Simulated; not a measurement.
# Sn2Li3Mg2Pd2PtGa2, a composed functional: a self-consistent calculation at fixed positions

Program: an electronic-structure code (development build), plane waves with its own PAW datasets. The cell is a stack of two films. It was generated, and needn't be a real material.

## Input

Lengths are in Å, energies in eV and positions fractional. Keys for the starting density, mixing and convergence are left out.

```yaml
crystal:
  lattice:
    - [4.325701, 0.001378, -0.074761]
    - [2.161657, -3.572707, -0.007446]
    - [-0.20057, -0.092733, 11.445417]
  atoms:
    - { symbol: Sn, position: [0.237094, 0.494127, 0.0443] }
    - { symbol: Sn, position: [0.562981, 0.831972, 0.377518] }
    - { symbol: Li, position: [0.234704, 0.516954, 0.290989] }
    - { symbol: Li, position: [0.551536, 0.829315, 0.621762] }
    - { symbol: Mg, position: [0.886951, 0.185973, 0.208707] }
    - { symbol: Mg, position: [0.230964, 0.498589, 0.540144] }
    - { symbol: Pd, position: [0.565446, 0.827256, 0.124218] }
    - { symbol: Pd, position: [0.901946, 0.171375, 0.456094] }
    - { symbol: Li, position: [0.90084, 0.241491, 0.931705] }
    - { symbol: Pt, position: [0.231049, 0.58382, 0.789907] }
    - { symbol: Ga, position: [0.888377, 0.242077, 0.72084] }
    - { symbol: Ga, position: [0.562475, 0.922757, 0.86383] }
kpoints:
  mp_grid: { grid: [5, 5, 2], shift: [0.0, 0.5, 0.0] }
magnetization:
  spin_polarized: false
scf:
  occupations: { method: fermi_dirac }
  lower_state_search: "off"
hamiltonian:
  pseudopotentials: { kind: paw }
  xc: { exchange: r2scan, correlation: pbesol }
basis:
  ecutwfc: 500
```

## Result

- Free energy: -50702.7076 eV per cell, -4225.2256 eV per atom (its zero depends on the PAW datasets)
- Energy extrapolated to zero smearing: -50702.6584 eV per cell
- Valence electrons: 137
- k-points at the start of the run: 26
- Spin: not polarised

Electrons near each atom are the smooth valence density's integral over a sphere (radii in Å: Sn 1.40, Li 1.40, Mg 1.40, Pd 1.40, Pt 1.40, Ga 1.40). The spheres may overlap, only waves up to 11 Å⁻¹ are summed, and the values aren't ionic charges.

| Atom | Electrons |
|---|---|
| Sn 1 | 12.50 |
| Sn 2 | 12.59 |
| Li 3 | 3.11 |
| Li 4 | 2.96 |
| Mg 5 | 9.24 |
| Mg 6 | 9.18 |
| Pd 7 | 17.65 |
| Pd 8 | 17.66 |
| Li 9 | 3.18 |
| Pt 10 | 17.30 |
| Ga 11 | 12.28 |
| Ga 12 | 12.23 |

Long-wave Fourier components of the smooth valence density, as its integral over the cell times exp(-iG·r), in electrons:

| h k l | d, Å | Re | Im |
|---|---|---|---|
| 0 0 1 | 11.439 | 2.04 | 2.18 |
| 0 0 2 | 5.720 | -2.39 | 4.76 |
| 0 0 3 | 3.813 | -25.6 | -31.0 |
| 1 0 0 | 3.700 | -2.76 | 2.08 |
| 1 1 0 | 3.699 | 0.60 | -4.03 |
| 0 1 0 | 3.573 | 0.44 | 1.76 |
| 1 0 -1 | 3.560 | -28.0 | -14.3 |
| 1 1 -1 | 3.542 | -2.28 | 1.05 |
| 1 1 1 | 3.498 | -29.4 | 13.1 |
| 1 0 1 | 3.481 | -3.17 | 0.09 |
| 0 1 1 | 3.427 | 1.04 | 2.54 |
| 0 1 -1 | 3.395 | -6.30 | 26.1 |
| 1 0 -2 | 3.162 | 1.78 | -2.82 |
| 1 1 -2 | 3.136 | -5.34 | 6.84 |

This state isn't known to be the ground state.
